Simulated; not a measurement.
# K3GaF6, PBE with spin-orbit coupling: a self-consistent calculation at fixed positions

Program: an electronic-structure code (development build), plane waves with its own PAW datasets. The cell matches entry 2108655 of the Crystallography Open Database, at 0.981 times its volume per atom.

## Input

Lengths are in Å, energies in eV and positions fractional. Keys for the starting density, mixing and convergence are left out.

```yaml
crystal:
  lattice:
    - [0.0, 4.305267, 4.305267]
    - [4.305267, 0.0, 4.305267]
    - [4.305267, 4.305267, 0.0]
  atoms:
    - { symbol: K, position: [0.25, 0.25, 0.25] }
    - { symbol: K, position: [0.75, 0.75, 0.75] }
    - { symbol: K, position: [0.0, 0.0, 0.0] }
    - { symbol: Ga, position: [0.5, 0.5, 0.5] }
    - { symbol: F, position: [0.7098, 0.2902, 0.2902] }
    - { symbol: F, position: [0.2902, 0.7098, 0.2902] }
    - { symbol: F, position: [0.2902, 0.7098, 0.7098] }
    - { symbol: F, position: [0.7098, 0.2902, 0.7098] }
    - { symbol: F, position: [0.2902, 0.2902, 0.7098] }
    - { symbol: F, position: [0.7098, 0.7098, 0.2902] }
kpoints:
  mp_grid: { grid: [4, 4, 4], shift: [0.0, 0.0, 0.0] }
magnetization:
  noncollinear: true
  spin_orbit: true
scf:
  occupations: { method: fermi_dirac }
hamiltonian:
  pseudopotentials: { kind: paw_fr }
  xc: pbe
basis:
  ecutwfc: 420
```

## Result

- Free energy: -13257.1064 eV per cell, -1325.7106 eV per atom (its zero depends on the PAW datasets)
- Energy extrapolated to zero smearing: -13257.1064 eV per cell
- Valence electrons: 82
- k-points at the start of the run: 8
- Spin: spinor wavefunctions, with every site's spin moment under 0.01 μB

Electrons near each atom are the smooth valence density's integral over a sphere (radii in Å: K 1.40, Ga 1.40, F 0.96). The spheres may overlap, only waves up to 11 Å⁻¹ are summed, and the values aren't ionic charges.

| Atom | Electrons |
|---|---|
| K 1 | 7.83 |
| K 2 | 7.83 |
| K 3 | 7.91 |
| Ga 4 | 14.59 |
| F 5 | 6.77 |
| F 6 | 6.77 |
| F 7 | 6.77 |
| F 8 | 6.77 |
| F 9 | 6.77 |
| F 10 | 6.77 |

Long-wave Fourier components of the smooth valence density, as its integral over the cell times exp(-iG·r), in electrons:

| h k l | d, Å | Re | Im |
|---|---|---|---|
| 0 0 1 | 4.971 | -13.7 | 0.00 |
| 0 1 0 | 4.971 | -13.7 | 0.00 |
| 1 0 0 | 4.971 | -13.7 | 0.00 |
| 1 1 1 | 4.971 | -13.7 | 0.00 |
| 0 1 1 | 4.305 | 18.3 | 0.00 |
| 1 0 1 | 4.305 | 18.3 | 0.00 |
| 1 1 0 | 4.305 | 18.3 | 0.00 |
| 0 1 -1 | 3.044 | 16.0 | 0.00 |
| 1 0 -1 | 3.044 | 16.0 | 0.00 |
| 1 1 2 | 3.044 | 16.0 | 0.00 |
| 1 2 1 | 3.044 | 16.0 | 0.00 |
| 1 -1 0 | 3.044 | 16.0 | 0.00 |
| 2 1 1 | 3.044 | 16.0 | 0.00 |
| 0 1 2 | 2.596 | -2.00 | 0.00 |

This state isn't known to be the ground state.
